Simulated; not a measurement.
# Se3TiZr, HSE06: a self-consistent calculation at fixed positions

Program: an electronic-structure code (development build), plane waves with its own PAW datasets. The cell is a crystal's, with a point defect. It was generated, and needn't be a real material.

## Input

Lengths are in Å, energies in eV and positions fractional. Keys for the starting density, mixing and convergence are left out.

```yaml
crystal:
  lattice:
    - [6.227966, -0.040364, 0.249668]
    - [-0.024278, 3.681719, -0.072403]
    - [0.253761, -0.122349, 6.429198]
  atoms:
    - { symbol: Se, position: [0.254859, 0.02621, 0.334727] }
    - { symbol: Se, position: [0.750505, 0.017678, 0.675866] }
    - { symbol: Ti, position: [0.000937, 0.01391, 0.993218] }
    - { symbol: Se, position: [0.756164, 0.50495, 0.170398] }
    - { symbol: Zr, position: [0.001751, 0.496541, 0.502578] }
kpoints:
  mp_grid: { grid: [2, 3, 2], shift: [0, 0, 0] }
magnetization:
  spin_polarized: false
scf:
  occupations: { method: fermi_dirac, width: 0.0176 }
hamiltonian:
  pseudopotentials: { kind: paw }
  xc: hse06
basis:
  ecutwfc: 420
```

## Result

The hybrid ran on the mesh above. Its free energy and density were then corrected to a 3×5×3 mesh, by adding the change that a PBE run showed between the two meshes.

- Free energy: -23101.0719 eV per cell, -4620.2144 eV per atom (its zero depends on the PAW datasets)
- Valence electrons: 72
- k-points at the start of the run: 8
- Spin: not polarised

Electrons near each atom are the smooth valence density's integral over a sphere (radii in Å: Se 1.40, Ti 1.40, Zr 1.40). The spheres may overlap, only waves up to 11 Å⁻¹ are summed, and the values aren't ionic charges.

| Atom | Electrons |
|---|---|
| Se 1 | 15.15 |
| Se 2 | 15.15 |
| Ti 3 | 10.51 |
| Se 4 | 15.05 |
| Zr 5 | 9.99 |

Long-wave Fourier components of the smooth valence density, as its integral over the cell times exp(-iG·r), in electrons:

| h k l | d, Å | Re | Im |
|---|---|---|---|
| 0 0 1 | 6.410 | -6.47 | -11.7 |
| 1 0 0 | 6.213 | 20.2 | 14.4 |
| 1 0 1 | 4.649 | -10.6 | 7.78 |
| 1 0 -1 | 4.295 | 12.9 | 6.69 |
| 0 1 0 | 3.679 | 13.0 | -3.88 |
| 0 1 -1 | 3.245 | -2.42 | -9.43 |
| 0 0 2 | 3.205 | -4.76 | -8.24 |
| 1 -1 0 | 3.181 | 1.48 | -10.3 |
| 1 1 0 | 3.151 | -0.42 | -11.8 |
| 0 1 1 | 3.140 | -2.80 | 11.6 |
| 2 0 0 | 3.107 | -19.7 | 1.61 |
| 1 0 2 | 2.945 | 39.7 | -7.20 |
| 1 -1 1 | 2.937 | -15.9 | -6.03 |
| 2 0 1 | 2.886 | 7.72 | 9.57 |

This state isn't known to be the ground state.
